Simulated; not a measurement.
# F8Sb2Re2, revPBE: a self-consistent calculation at fixed positions

Program: an electronic-structure code (development build), plane waves with its own PAW datasets. The cell is a known structure type with other elements put in, then strained and with its atoms displaced. It was generated, and needn't be a real material.

## Input

Lengths are in Å, energies in eV and positions fractional. Keys for the starting density, mixing and convergence are left out.

```yaml
crystal:
  lattice:
    - [5.316281, 3.326808, 0.063564]
    - [5.27457, -3.258365, 0.079521]
    - [0.110898, 0.014082, -5.27044]
  atoms:
    - { symbol: F, position: [0.139619, 0.072413, 0.236043] }
    - { symbol: F, position: [0.906112, 0.871044, 0.781645] }
    - { symbol: Sb, position: [0.258323, 0.252505, 0.522361] }
    - { symbol: Sb, position: [0.720403, 0.789978, 0.461188] }
    - { symbol: F, position: [0.383419, 0.925342, 0.666338] }
    - { symbol: F, position: [0.076494, 0.629447, 0.289469] }
    - { symbol: F, position: [0.611614, 0.081643, 0.289612] }
    - { symbol: F, position: [0.926964, 0.372326, 0.729836] }
    - { symbol: F, position: [0.414715, 0.39022, 0.740709] }
    - { symbol: F, position: [0.598292, 0.636506, 0.238005] }
    - { symbol: Re, position: [0.720902, 0.251205, 0.993042] }
    - { symbol: Re, position: [0.275015, 0.75749, 0.967563] }
kpoints:
  mp_grid: { grid: [3, 3, 4], shift: [0.0, 0.0, 0.5] }
magnetization:
  spin_polarized: false
scf:
  occupations: { method: fermi_dirac }
  lower_state_search: "off"
hamiltonian:
  pseudopotentials: { kind: paw }
  xc: revpbe
basis:
  ecutwfc: 420
```

## Result

- Free energy: -41197.9200 eV per cell, -3433.1600 eV per atom (its zero depends on the PAW datasets)
- Energy extrapolated to zero smearing: -41197.7718 eV per cell
- Valence electrons: 116
- k-points at the start of the run: 18
- Spin: not polarised

Electrons near each atom are the smooth valence density's integral over a sphere (radii in Å: F 0.96, Sb 1.40, Re 1.40). The spheres may overlap, only waves up to 11 Å⁻¹ are summed, and the values aren't ionic charges.

| Atom | Electrons |
|---|---|
| F 1 | 6.68 |
| F 2 | 6.67 |
| Sb 3 | 13.30 |
| Sb 4 | 13.58 |
| F 5 | 6.81 |
| F 6 | 6.69 |
| F 7 | 6.84 |
| F 8 | 6.69 |
| F 9 | 6.77 |
| F 10 | 6.78 |
| Re 11 | 13.27 |
| Re 12 | 13.23 |

Long-wave Fourier components of the smooth valence density, as its integral over the cell times exp(-iG·r), in electrons:

| h k l | d, Å | Re | Im |
|---|---|---|---|
| 1 0 0 | 5.624 | -6.48 | -1.43 |
| 0 1 0 | 5.560 | 6.71 | 2.04 |
| 1 1 0 | 5.295 | -3.21 | 1.09 |
| 0 0 1 | 5.271 | -4.94 | 1.15 |
| 1 0 1 | 3.862 | 7.26 | 4.14 |
| 1 0 -1 | 3.830 | -4.20 | 1.07 |
| 0 1 -1 | 3.826 | -10.0 | 3.36 |
| 0 1 1 | 3.825 | 3.76 | -2.73 |
| 1 1 1 | 3.750 | 40.6 | 3.39 |
| 1 1 -1 | 3.722 | 42.9 | -5.31 |
| 1 -1 0 | 3.292 | 0.21 | -0.63 |
| 2 1 0 | 3.128 | -7.57 | -0.13 |
| 1 2 0 | 3.095 | -1.35 | -1.82 |
| 2 0 0 | 2.812 | -17.5 | -3.34 |

This state isn't known to be the ground state.
